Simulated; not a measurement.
# La2Co2AlC, r2SCAN: a self-consistent calculation at fixed positions

Program: an electronic-structure code (development build), plane waves with its own PAW datasets. The cell is a slab in vacuum. It was generated, and needn't be a real material.

## Input

Lengths are in Å, energies in eV and positions fractional. Keys for the starting density, mixing and convergence are left out.

```yaml
crystal:
  lattice:
    - [4.171217, 0.0, 0.0]
    - [-2.063717, -5.458858, 0.0]
    - [0.0, 0.0, 20.94296394]
  atoms:
    - { symbol: La, position: [0.900968, 0.901729, 0.56408436] }
    - { symbol: La, position: [0.352676, 0.794381, 0.40586423] }
    - { symbol: Co, position: [0.012072, 0.178968, 0.43146298] }
    - { symbol: Co, position: [0.215757, 0.471365, 0.52693006] }
    - { symbol: Al, position: [0.6509, 0.403299, 0.48625296] }
    - { symbol: C, position: [0.317588, 0.65911, 0.59413577] }
kpoints:
  mp_grid: { grid: [5, 4, 1], shift: [0.5, 0.5, 0.0] }
magnetization:
  spin_polarized: false
scf:
  occupations: { method: fermi_dirac, width: 0.0864 }
  lower_state_search: "off"
hamiltonian:
  pseudopotentials: { kind: paw }
  xc: r2scan
efield:
  axis: 3
  dipole_correction: true
  amplitude: 0.201
basis:
  ecutwfc: 500
```

## Result

- Free energy: -23580.7549 eV per cell, -3930.1258 eV per atom (its zero depends on the PAW datasets)
- Energy extrapolated to zero smearing: -23580.6791 eV per cell
- Valence electrons: 63
- k-points at the start of the run: 10
- Spin: not polarised

Electrons near each atom are the smooth valence density's integral over a sphere (radii in Å: La 1.40, Co 1.39, Al 1.40, C 1.06). The spheres may overlap, only waves up to 11 Å⁻¹ are summed, and the values aren't ionic charges.

| Atom | Electrons |
|---|---|
| La 1 | 8.22 |
| La 2 | 8.16 |
| Co 3 | 16.41 |
| Co 4 | 17.31 |
| Al 5 | 2.30 |
| C 6 | 3.67 |

Long-wave Fourier components of the smooth valence density, as its integral over the cell times exp(-iG·r), in electrons:

| h k l | d, Å | Re | Im |
|---|---|---|---|
| 0 0 1 | 20.943 | -57.0 | -4.04 |
| 0 0 2 | 10.472 | 41.2 | 6.03 |
| 0 0 3 | 6.981 | -21.4 | -5.09 |
| 0 1 0 | 5.459 | -3.69 | -3.07 |
| 0 1 1 | 5.282 | -0.31 | -1.24 |
| 0 1 -1 | 5.282 | 9.47 | 9.02 |
| 0 0 4 | 5.236 | 3.34 | 1.68 |
| 0 1 2 | 4.841 | 2.09 | 3.46 |
| 0 1 -2 | 4.841 | -15.9 | -14.8 |
| 0 1 3 | 4.300 | -1.74 | -4.47 |
| 0 1 -3 | 4.300 | 21.5 | 18.4 |
| 0 0 5 | 4.189 | 9.00 | 3.12 |
| 1 0 0 | 3.902 | 16.4 | -17.8 |
| 1 -1 0 | 3.891 | 5.38 | 29.8 |

This state isn't known to be the ground state.
